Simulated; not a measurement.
# GaPr4S8, a composed functional: a self-consistent calculation at fixed positions

Program: an electronic-structure code (development build), plane waves with its own PAW datasets. The cell is a known structure type with other elements put in, at an estimated volume. It was generated, and needn't be a real material.

## Input

Lengths are in Å, energies in eV and positions fractional. Keys for the starting density, mixing and convergence are left out.

```yaml
crystal:
  lattice:
    - [3.69566361, 6.40107021, 0.0]
    - [-3.69566361, 6.40107021, 0.0]
    - [0.0, -4.26738047, 6.08134875]
  atoms:
    - { symbol: Ga, position: [0.0, 0.0, 0.0] }
    - { symbol: Pr, position: [0.3944, 0.3944, 0.6003] }
    - { symbol: Pr, position: [0.8115, 0.3944, 0.6003] }
    - { symbol: Pr, position: [0.3944, 0.8115, 0.6003] }
    - { symbol: S, position: [0.1384, 0.1384, 0.4152] }
    - { symbol: S, position: [0.1344, 0.1344, 0.8551] }
    - { symbol: S, position: [0.5863, 0.1344, 0.8551] }
    - { symbol: S, position: [0.1344, 0.5863, 0.8551] }
    - { symbol: Pr, position: [0.3903, 0.3903, 0.1709] }
    - { symbol: S, position: [0.6245, 0.6245, 0.3677] }
    - { symbol: S, position: [0.1187, 0.6245, 0.3677] }
    - { symbol: S, position: [0.6245, 0.1187, 0.3677] }
    - { symbol: S, position: [0.6285, 0.6285, 0.8855] }
kpoints:
  mp_grid: { grid: [3, 3, 3], shift: [0.0, 0.0, 0.0] }
magnetization:
  spin_polarized: false
scf:
  occupations: { method: fermi_dirac }
  lower_state_search: "off"
hamiltonian:
  pseudopotentials: { kind: paw }
  xc: { exchange: pbe, correlation: none }
basis:
  ecutwfc: 420
```

## Result

- Free energy: -38209.4810 eV per cell, -2939.1908 eV per atom (its zero depends on the PAW datasets)
- Energy extrapolated to zero smearing: -38208.9444 eV per cell
- Valence electrons: 113
- k-points at the start of the run: 6
- Spin: not polarised

Electrons near each atom are the smooth valence density's integral over a sphere (radii in Å: Ga 1.40, Pr 1.40, S 1.32). The spheres may overlap, only waves up to 11 Å⁻¹ are summed, and the values aren't ionic charges.

| Atom | Electrons |
|---|---|
| Ga 1 | 11.77 |
| Pr 2 | 10.88 |
| Pr 3 | 10.88 |
| Pr 4 | 10.88 |
| S 5 | 5.43 |
| S 6 | 5.43 |
| S 7 | 5.43 |
| S 8 | 5.43 |
| Pr 9 | 10.86 |
| S 10 | 5.68 |
| S 11 | 5.68 |
| S 12 | 5.68 |
| S 13 | 5.63 |

Long-wave Fourier components of the smooth valence density, as its integral over the cell times exp(-iG·r), in electrons:

| h k l | d, Å | Re | Im |
|---|---|---|---|
| 0 0 1 | 6.081 | -9.92 | 10.5 |
| 0 1 0 | 6.040 | -9.98 | -10.9 |
| 1 0 0 | 6.040 | -9.98 | -10.9 |
| 1 1 -1 | 6.040 | -9.98 | 10.9 |
| 0 1 -1 | 5.240 | 17.0 | -0.20 |
| 1 0 -1 | 5.240 | 17.0 | -0.20 |
| 1 1 0 | 5.240 | 17.0 | 0.20 |
| 0 1 1 | 3.715 | 12.1 | 0.12 |
| 1 0 1 | 3.715 | 12.1 | 0.12 |
| 1 1 -2 | 3.715 | 12.1 | -0.12 |
| 1 2 -1 | 3.696 | 12.3 | 0.00 |
| 1 -1 0 | 3.696 | 12.3 | 0.00 |
| 2 1 -1 | 3.696 | 12.3 | 0.00 |
| 0 1 -2 | 3.170 | 14.3 | -8.43 |

This state isn't known to be the ground state.
